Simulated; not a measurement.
# KH, r2SCAN: a self-consistent calculation at fixed positions

Program: an electronic-structure code (development build), plane waves with its own PAW datasets. The cell is a known structure type with other elements put in, then strained and with its atoms displaced. It was generated, and needn't be a real material.

## Input

Lengths are in Å, energies in eV and positions fractional. Keys for the starting density, mixing and convergence are left out.

```yaml
crystal:
  lattice:
    - [0.045386, 2.827695, 2.845406]
    - [2.914173, -0.022462, 2.913254]
    - [2.886251, 2.867621, 0.00546]
  atoms:
    - { symbol: K, position: [0.943452, 0.967691, 0.046259] }
    - { symbol: H, position: [0.47848, 0.465029, 0.506611] }
kpoints:
  mp_grid: { grid: [6, 5, 5], shift: [0.5, 0.0, 0.0] }
magnetization:
  spin_polarized: false
scf:
  occupations: { method: fermi_dirac }
  lower_state_search: "off"
hamiltonian:
  pseudopotentials: { kind: paw }
  xc: r2scan
basis:
  ecutwfc: 500
```

## Result

- Free energy: -1558.9944 eV per cell, -779.4972 eV per atom (its zero depends on the PAW datasets)
- Energy extrapolated to zero smearing: -1558.9944 eV per cell
- Valence electrons: 10
- k-points at the start of the run: 75
- Spin: not polarised

Electrons near each atom are the smooth valence density's integral over a sphere (radii in Å: K 1.40, H 0.66). The spheres may overlap, only waves up to 11 Å⁻¹ are summed, and the values aren't ionic charges.

| Atom | Electrons |
|---|---|
| K 1 | 7.83 |
| H 2 | 0.61 |

Long-wave Fourier components of the smooth valence density, as its integral over the cell times exp(-iG·r), in electrons:

| h k l | d, Å | Re | Im |
|---|---|---|---|
| 0 1 0 | 3.360 | 4.51 | 0.91 |
| 1 1 1 | 3.325 | 4.42 | 1.17 |
| 0 0 1 | 3.317 | 4.34 | -1.53 |
| 1 0 0 | 3.256 | 4.18 | 1.76 |
| 0 1 1 | 2.877 | 5.67 | -0.28 |
| 1 1 0 | 2.875 | 4.91 | 2.87 |
| 1 0 1 | 2.858 | 5.65 | 0.39 |
| 1 2 1 | 2.060 | 3.17 | 1.65 |
| 0 1 -1 | 2.050 | 3.16 | 1.58 |
| 1 1 2 | 2.034 | 3.47 | 0.05 |
| 1 -1 0 | 2.021 | 3.41 | 0.42 |
| 1 0 -1 | 2.008 | 2.80 | 1.86 |
| 2 1 1 | 2.005 | 2.80 | 1.92 |
| 1 2 0 | 1.755 | 1.33 | 1.35 |

This state isn't known to be the ground state.
